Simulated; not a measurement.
# Au7Sn2Cs4, PBE: a self-consistent calculation at fixed positions

Program: an electronic-structure code (development build), plane waves with its own PAW datasets. The cell matches entry 6000426 of the Crystallography Open Database, at 1.019 times its volume per atom.

## Input

Lengths are in Å, energies in eV and positions fractional. Keys for the starting density, mixing and convergence are left out.

```yaml
crystal:
  lattice:
    - [6.887605, 0.0, 0.0]
    - [-3.443803, 5.964843, 0.0]
    - [-3.443803, 1.988278, 9.806414]
  atoms:
    - { symbol: Au, position: [0.78747, 0.21253, 0.77031] }
    - { symbol: Au, position: [0.78747, 0.80463, 0.77031] }
    - { symbol: Au, position: [0.19537, 0.21253, 0.77031] }
    - { symbol: Au, position: [0.21253, 0.78747, 0.22969] }
    - { symbol: Au, position: [0.80463, 0.78747, 0.22969] }
    - { symbol: Au, position: [0.21253, 0.19537, 0.22969] }
    - { symbol: Au, position: [0.0, 0.0, 0.0] }
    - { symbol: Sn, position: [0.45008, 0.54992, 0.35024] }
    - { symbol: Sn, position: [0.54992, 0.45008, 0.64976] }
    - { symbol: Cs, position: [0.18684, 0.81316, 0.56052] }
    - { symbol: Cs, position: [0.81316, 0.18684, 0.43948] }
    - { symbol: Cs, position: [0.31482, 0.68518, 0.94446] }
    - { symbol: Cs, position: [0.68518, 0.31482, 0.05554] }
kpoints:
  mp_grid: { grid: [3, 3, 2], shift: [0.0, 0.0, 0.5] }
magnetization:
  spin_polarized: false
scf:
  occupations: { method: fermi_dirac }
  lower_state_search: "off"
hamiltonian:
  pseudopotentials: { kind: paw }
  xc: pbe
basis:
  ecutwfc: 420
```

## Result

- Free energy: -126781.6070 eV per cell, -9752.4313 eV per atom (its zero depends on the PAW datasets)
- Energy extrapolated to zero smearing: -126781.5573 eV per cell
- Valence electrons: 197
- k-points at the start of the run: 6
- Spin: not polarised

Electrons near each atom are the smooth valence density's integral over a sphere (radii in Å: Au 1.40, Sn 1.40, Cs 1.40). The spheres may overlap, only waves up to 11 Å⁻¹ are summed, and the values aren't ionic charges.

| Atom | Electrons |
|---|---|
| Au 1 | 17.86 |
| Au 2 | 17.87 |
| Au 3 | 17.87 |
| Au 4 | 17.86 |
| Au 5 | 17.87 |
| Au 6 | 17.87 |
| Au 7 | 17.86 |
| Sn 8 | 12.37 |
| Sn 9 | 12.37 |
| Cs 10 | 6.69 |
| Cs 11 | 6.69 |
| Cs 12 | 6.69 |
| Cs 13 | 6.69 |

Long-wave Fourier components of the smooth valence density, as its integral over the cell times exp(-iG·r), in electrons:

| h k l | d, Å | Re | Im |
|---|---|---|---|
| 0 0 1 | 9.806 | 16.6 | 0.00 |
| 0 1 0 | 5.846 | 20.5 | 0.00 |
| 1 -1 -1 | 5.846 | 20.5 | 0.00 |
| 1 0 0 | 5.846 | 20.5 | 0.00 |
| 0 1 1 | 5.528 | 53.9 | 0.00 |
| 1 -1 0 | 5.528 | 53.9 | 0.00 |
| 1 0 -1 | 5.528 | 53.9 | 0.00 |
| 0 0 2 | 4.903 | -65.6 | 0.00 |
| 0 1 -1 | 4.633 | -6.20 | 0.00 |
| 1 -1 -2 | 4.633 | -6.22 | 0.00 |
| 1 0 1 | 4.633 | -6.20 | 0.00 |
| 1 -1 1 | 4.189 | -0.51 | 0.00 |
| 0 1 2 | 4.189 | -0.51 | 0.00 |
| 1 0 -2 | 4.189 | -0.51 | 0.00 |

This state isn't known to be the ground state.
